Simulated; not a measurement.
# Ti4O4Lu4, PBE +U: a self-consistent calculation at fixed positions

Program: an electronic-structure code (development build), plane waves with its own PAW datasets. The cell is a known structure type with other elements put in, at an estimated volume. It was generated, and needn't be a real material.

## Input

Lengths are in Å, energies in eV and positions fractional. Keys for the starting density, mixing and convergence are left out.

```yaml
crystal:
  lattice:
    - [0.0, 0.0, 5.06294727]
    - [4.3509701, -4.3509701, 2.53147364]
    - [4.3509701, 4.3509701, -2.53147364]
  atoms:
    - { symbol: Ti, position: [0.1398, 0.0, 0.2796], spin: 1.0 }
    - { symbol: Ti, position: [0.1398, 0.7204, 0.0], spin: 1.0 }
    - { symbol: Ti, position: [0.8602, 0.0, 0.7204], spin: -1.0 }
    - { symbol: Ti, position: [0.8602, 0.2796, 0.0], spin: -1.0 }
    - { symbol: O, position: [0.0, 0.2788, 0.2788] }
    - { symbol: O, position: [0.2788, 0.7212, 0.2788] }
    - { symbol: O, position: [0.0, 0.7212, 0.7212] }
    - { symbol: O, position: [0.7212, 0.2788, 0.7212] }
    - { symbol: Lu, position: [0.5, 0.6866, 0.6866] }
    - { symbol: Lu, position: [0.1866, 0.3134, 0.6866] }
    - { symbol: Lu, position: [0.5, 0.3134, 0.3134] }
    - { symbol: Lu, position: [0.8134, 0.6866, 0.3134] }
kpoints:
  mp_grid: { grid: [4, 3, 3], shift: [0.0, 0.5, 0.5] }
magnetization:
  spin_polarized: true
scf:
  occupations: { method: fermi_dirac }
hamiltonian:
  pseudopotentials: { kind: paw }
  xc: pbe
  hubbard:
    projectors: all-electron-ortho-atomic
    sites: [{ species: Ti, l: d, u_eff: 3.17 }]
basis:
  ecutwfc: 420
```

## Result

- Free energy: -71186.8826 eV per cell, -5932.2402 eV per atom (its zero depends on the PAW datasets)
- Energy extrapolated to zero smearing: -71186.7913 eV per cell
- Valence electrons: 172
- k-points at the start of the run: 14
- Spin: collinear
- Total spin moment of the cell: about 0.0 μB

Electrons near each atom are the smooth valence density's integral over a sphere (radii in Å: Ti 1.40, O 0.95, Lu 1.40). The spheres may overlap, only waves up to 11 Å⁻¹ are summed, and the values aren't ionic charges. The spin moments are the program's own, from other spheres that don't overlap.

| Atom | Electrons | Spin moment, μB |
|---|---|---|
| Ti 1 | 12.62 | 0.54 |
| Ti 2 | 12.62 | 0.54 |
| Ti 3 | 12.62 | -0.54 |
| Ti 4 | 12.62 | -0.54 |
| O 5 | 5.99 | 0.00 |
| O 6 | 5.99 | -0.04 |
| O 7 | 5.99 | 0.00 |
| O 8 | 5.99 | 0.04 |
| Lu 9 | 22.94 | 0.00 |
| Lu 10 | 22.94 | -0.01 |
| Lu 11 | 22.94 | 0.00 |
| Lu 12 | 22.94 | 0.01 |

Long-wave Fourier components of the smooth valence density, as its integral over the cell times exp(-iG·r), in electrons:

| h k l | d, Å | Re | Im |
|---|---|---|---|
| 0 0 1 | 6.153 | -21.7 | 0.00 |
| 0 1 0 | 6.153 | -21.7 | 0.00 |
| 1 0 0 | 4.376 | 7.00 | 0.00 |
| 1 0 -1 | 4.376 | 7.01 | 0.00 |
| 1 1 0 | 4.376 | 7.01 | 0.00 |
| 1 1 -1 | 4.376 | 7.00 | 0.00 |
| 0 1 -1 | 4.351 | 6.13 | 0.00 |
| 0 1 1 | 4.351 | 6.14 | 0.00 |
| 1 0 1 | 3.086 | 24.5 | 0.00 |
| 1 0 -2 | 3.086 | 24.5 | 0.00 |
| 1 1 -2 | 3.086 | 24.5 | 0.00 |
| 1 2 0 | 3.086 | 24.5 | 0.00 |
| 1 2 -1 | 3.086 | 24.5 | 0.00 |
| 1 -1 0 | 3.086 | 24.5 | 0.00 |

This state isn't known to be the ground state.
